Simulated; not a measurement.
# NiBr2, a composed functional: a self-consistent calculation at fixed positions

Program: an electronic-structure code (development build), plane waves with its own PAW datasets. The cell is a known structure type with other elements put in, at an estimated volume. It was generated, and needn't be a real material.

## Input

Lengths are in Å, energies in eV and positions fractional. Keys for the starting density, mixing and convergence are left out.

```yaml
crystal:
  lattice:
    - [1.853227, 3.209881, 0.0]
    - [-1.853227, 3.209881, 0.0]
    - [0.0, 0.0, 6.192714]
  atoms:
    - { symbol: Ni, position: [0.0, 0.0, 0.0], spin: 2.0 }
    - { symbol: Br, position: [0.33333, 0.33334, 0.25] }
    - { symbol: Br, position: [0.66667, 0.66666, 0.75] }
kpoints:
  mp_grid: { grid: [6, 6, 3], shift: [0, 0, 0] }
magnetization:
  spin_polarized: true
scf:
  occupations: { method: fermi_dirac }
hamiltonian:
  pseudopotentials: { kind: paw }
  xc:
    exchange: pbe
    correlation: pbe
    exx: [{ coeff: 0.38, omega: 1.015 }, { coeff: 0.135 }]
basis:
  ecutwfc: 420
```

## Result

- Free energy: -11411.0328 eV per cell, -3803.6776 eV per atom (its zero depends on the PAW datasets)
- Energy extrapolated to zero smearing: -11411.0328 eV per cell
- Valence electrons: 32
- k-points at the start of the run: 17
- Spin: collinear
- Total spin moment of the cell: about 2.0 μB

Electrons near each atom are the smooth valence density's integral over a sphere (radii in Å: Ni 1.38, Br 1.40). The spheres may overlap, only waves up to 11 Å⁻¹ are summed, and the values aren't ionic charges. The spin moments are the program's own, from other spheres that don't overlap.

| Atom | Electrons | Spin moment, μB |
|---|---|---|
| Ni 1 | 16.95 | 1.70 |
| Br 2 | 6.10 | 0.13 |
| Br 3 | 6.10 | 0.13 |

Long-wave Fourier components of the smooth valence density, as the integral over the cell of the density times exp(-iG·r), in electrons:

| h k l | d, Å | Re | Im |
|---|---|---|---|
| 0 0 1 | 6.193 | 16.5 | 0.00 |
| 0 1 0 | 3.210 | 10.6 | 0.00 |
| 1 1 0 | 3.210 | 10.6 | 0.00 |
| 1 0 0 | 3.210 | 10.6 | 0.00 |
| 0 0 2 | 3.096 | 7.60 | 0.00 |
| 0 1 1 | 2.850 | 8.61 | 0.00 |
| 0 1 -1 | 2.850 | 17.5 | 0.00 |
| 1 1 1 | 2.850 | 17.5 | 0.00 |
| 1 1 -1 | 2.850 | 8.61 | 0.00 |
| 1 0 1 | 2.850 | 8.61 | 0.00 |
| 1 0 -1 | 2.850 | 17.5 | 0.00 |
| 0 1 2 | 2.228 | 12.6 | 0.00 |
| 0 1 -2 | 2.228 | 12.6 | 0.00 |
| 1 0 2 | 2.228 | 12.6 | 0.00 |

This state isn't known to be the ground state.
